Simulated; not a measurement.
# Mg2Si2Zr, HSE06: a self-consistent calculation at fixed positions

Program: an electronic-structure code (development build), plane waves with its own PAW datasets. The cell is a known structure type with other elements put in, at an estimated volume. It was generated, and needn't be a real material.

## Input

Lengths are in Å, energies in eV and positions fractional. Keys for the starting density, mixing and convergence are left out.

```yaml
crystal:
  lattice:
    - [4.080456, 0.0, 0.0]
    - [0.0, 4.080456, 0.0]
    - [0.0, 0.0, 5.535018]
  atoms:
    - { symbol: Mg, position: [0.0, 0.5, 0.5] }
    - { symbol: Mg, position: [0.5, 0.0, 0.5] }
    - { symbol: Si, position: [0.5, 0.5, 0.24] }
    - { symbol: Si, position: [0.5, 0.5, 0.76] }
    - { symbol: Zr, position: [0.0, 0.0, 0.0] }
kpoints:
  mp_grid: { grid: [3, 3, 2], shift: [0, 0, 0] }
magnetization:
  spin_polarized: false
scf:
  occupations: { method: cold, width: 0.057 }
hamiltonian:
  pseudopotentials: { kind: paw }
  xc: hse06
basis:
  ecutwfc: 420
```

## Result

The hybrid ran on the mesh above. Its free energy and density were then corrected to a 5×5×3 mesh, by adding the change that a PBE run showed between the two meshes.

- Free energy: -9306.4571 eV per cell, -1861.2914 eV per atom (its zero depends on the PAW datasets)
- Valence electrons: 40
- k-points at the start of the run: 6
- Spin: not polarised

Electrons near each atom are the smooth valence density's integral over a sphere (radii in Å: Mg 1.40, Si 1.40, Zr 1.40). The spheres may overlap, only waves up to 11 Å⁻¹ are summed, and the values aren't ionic charges.

| Atom | Electrons |
|---|---|
| Mg 1 | 9.37 |
| Mg 2 | 9.37 |
| Si 3 | 3.45 |
| Si 4 | 3.45 |
| Zr 5 | 9.68 |

Long-wave Fourier components of the smooth valence density, as its integral over the cell times exp(-iG·r), in electrons:

| h k l | d, Å | Re | Im |
|---|---|---|---|
| 0 0 1 | 5.535 | -7.87 | 0.00 |
| 0 1 0 | 4.080 | 3.69 | 0.00 |
| 1 0 0 | 4.080 | 3.69 | 0.00 |
| 0 1 1 | 3.284 | 6.29 | 0.00 |
| 0 1 -1 | 3.284 | 6.29 | 0.00 |
| 1 0 1 | 3.284 | 6.29 | 0.00 |
| 1 0 -1 | 3.284 | 6.29 | 0.00 |
| 1 1 0 | 2.885 | -6.57 | 0.00 |
| 1 -1 0 | 2.885 | -6.57 | 0.00 |
| 0 0 2 | 2.768 | 17.0 | 0.00 |
| 1 1 1 | 2.559 | 17.9 | 0.00 |
| 1 1 -1 | 2.559 | 17.9 | 0.00 |
| 1 -1 1 | 2.559 | 17.9 | 0.00 |
| 1 -1 -1 | 2.559 | 17.9 | 0.00 |

This state isn't known to be the ground state.
